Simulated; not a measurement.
# CH4, a composed functional: a self-consistent calculation at fixed positions

Program: an electronic-structure code (development build), plane waves with its own PAW datasets. The system is an isolated atom, molecule or cluster in a periodic box.

## Input

Lengths are in Å, energies in eV and positions fractional. Keys for the starting density, mixing and convergence are left out.

```yaml
crystal:
  lattice:
    - [9.636679, 0.0, 0.0]
    - [0.0, 9.474676, 0.0]
    - [0.0, 0.0, 9.592144]
  atoms:
    - { symbol: C, position: [0.503462445, 0.502522987, 0.502340232] }
    - { symbol: H, position: [0.412814707, 0.419873199, 0.534338233] }
    - { symbol: H, position: [0.492185564, 0.580126801, 0.58526867] }
    - { symbol: H, position: [0.455781649, 0.55825669, 0.41473133] }
    - { symbol: H, position: [0.587185293, 0.463028992, 0.482768716] }
kpoints:
  mp_grid: { grid: [1, 1, 1], shift: [0, 0, 0] }
magnetization:
  spin_polarized: false
scf:
  occupations: { method: fermi_dirac, width: 0.018 }
hamiltonian:
  pseudopotentials: { kind: paw }
  xc:
    exchange: hjs_pbesol
    correlation: pbesol
    exx: { coeff: 0.181, omega: 0.245 }
basis:
  ecutwfc: 420
```

## Result

- Free energy: -310.6058 eV per cell, -62.1212 eV per atom (its zero depends on the PAW datasets)
- Valence electrons: 8
- k-points at the start of the run: 1
- Spin: not polarised

Electrons near each atom are the smooth valence density's integral over a sphere (radii in Å: C 1.06, H 0.66). The spheres may overlap, only waves up to 11 Å⁻¹ are summed, and the values aren't ionic charges.

| Atom | Electrons |
|---|---|
| C 1 | 4.68 |
| H 2 | 0.74 |
| H 3 | 0.87 |
| H 4 | 0.87 |
| H 5 | 1.13 |

Long-wave Fourier components of the smooth valence density, as its integral over the cell times exp(-iG·r), in electrons:

| h k l | d, Å | Re | Im |
|---|---|---|---|
| 1 0 0 | 9.637 | -7.33 | -0.22 |
| 0 0 1 | 9.592 | -7.34 | 0.16 |
| 0 1 0 | 9.475 | -7.30 | 0.17 |
| 1 0 1 | 6.798 | 6.76 | 0.01 |
| 1 0 -1 | 6.798 | 6.69 | 0.31 |
| 1 1 0 | 6.756 | 6.68 | -0.09 |
| 1 -1 0 | 6.756 | 6.73 | 0.38 |
| 0 1 1 | 6.741 | 6.73 | -0.19 |
| 0 1 -1 | 6.741 | 6.70 | 0.02 |
| 1 1 1 | 5.524 | -6.16 | 0.07 |
| 1 1 -1 | 5.524 | -6.10 | 0.02 |
| 1 -1 1 | 5.524 | -6.22 | -0.06 |
| 1 -1 -1 | 5.524 | -6.17 | -0.43 |
| 2 0 0 | 4.818 | 5.66 | 0.35 |

This state isn't known to be the ground state.
